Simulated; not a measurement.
# ZnS, a composed functional: a self-consistent calculation at fixed positions

Program: an electronic-structure code (development build), plane waves with its own PAW datasets. The cell matches entry 1100043 of the Crystallography Open Database, at 1.037 times its volume per atom.

## Input

Lengths are in Å, energies in eV and positions fractional. Keys for the starting density, mixing and convergence are left out.

```yaml
crystal:
  lattice:
    - [0.0, 2.7400308, 2.7400308]
    - [2.7400308, 0.0, 2.7400308]
    - [2.7400308, 2.7400308, 0.0]
  atoms:
    - { symbol: Zn, position: [0.0, 0.0, 0.0] }
    - { symbol: S, position: [0.25, 0.25, 0.25] }
kpoints:
  mp_grid: { grid: [6, 6, 6], shift: [0.0, 0.0, 0.0] }
magnetization:
  spin_polarized: false
scf:
  occupations: { method: fermi_dirac, width: 0.0185 }
  lower_state_search: "off"
hamiltonian:
  pseudopotentials: { kind: paw }
  xc: { exchange: { slater: 0.45, pbe: 0.55 }, correlation: lyp }
basis:
  ecutwfc: 420
```

## Result

- Free energy: -4154.2233 eV per cell, -2077.1116 eV per atom (its zero depends on the PAW datasets)
- Energy extrapolated to zero smearing: -4154.2233 eV per cell
- Valence electrons: 18
- k-points at the start of the run: 16
- Spin: not polarised

Electrons near each atom are the smooth valence density's integral over a sphere (radii in Å: Zn 1.40, S 1.32). The spheres may overlap, only waves up to 11 Å⁻¹ are summed, and the values aren't ionic charges.

| Atom | Electrons |
|---|---|
| Zn 1 | 11.40 |
| S 2 | 5.39 |

Long-wave Fourier components of the smooth valence density, as its integral over the cell times exp(-iG·r), in electrons:

| h k l | d, Å | Re | Im |
|---|---|---|---|
| 0 0 1 | 3.164 | 8.63 | -2.89 |
| 0 1 0 | 3.164 | 8.63 | -2.89 |
| 1 0 0 | 3.164 | 8.63 | -2.89 |
| 1 1 1 | 3.164 | 8.63 | 2.89 |
| 0 1 1 | 2.740 | 5.78 | 0.00 |
| 1 0 1 | 2.740 | 5.78 | 0.00 |
| 1 1 0 | 2.740 | 5.78 | 0.00 |
| 0 1 -1 | 1.938 | 6.91 | 0.00 |
| 1 0 -1 | 1.938 | 6.91 | 0.00 |
| 1 1 2 | 1.938 | 6.91 | 0.00 |
| 1 2 1 | 1.938 | 6.91 | 0.00 |
| 1 -1 0 | 1.938 | 6.91 | 0.00 |
| 2 1 1 | 1.938 | 6.91 | 0.00 |
| 0 1 2 | 1.652 | 5.35 | 0.16 |

This state isn't known to be the ground state.
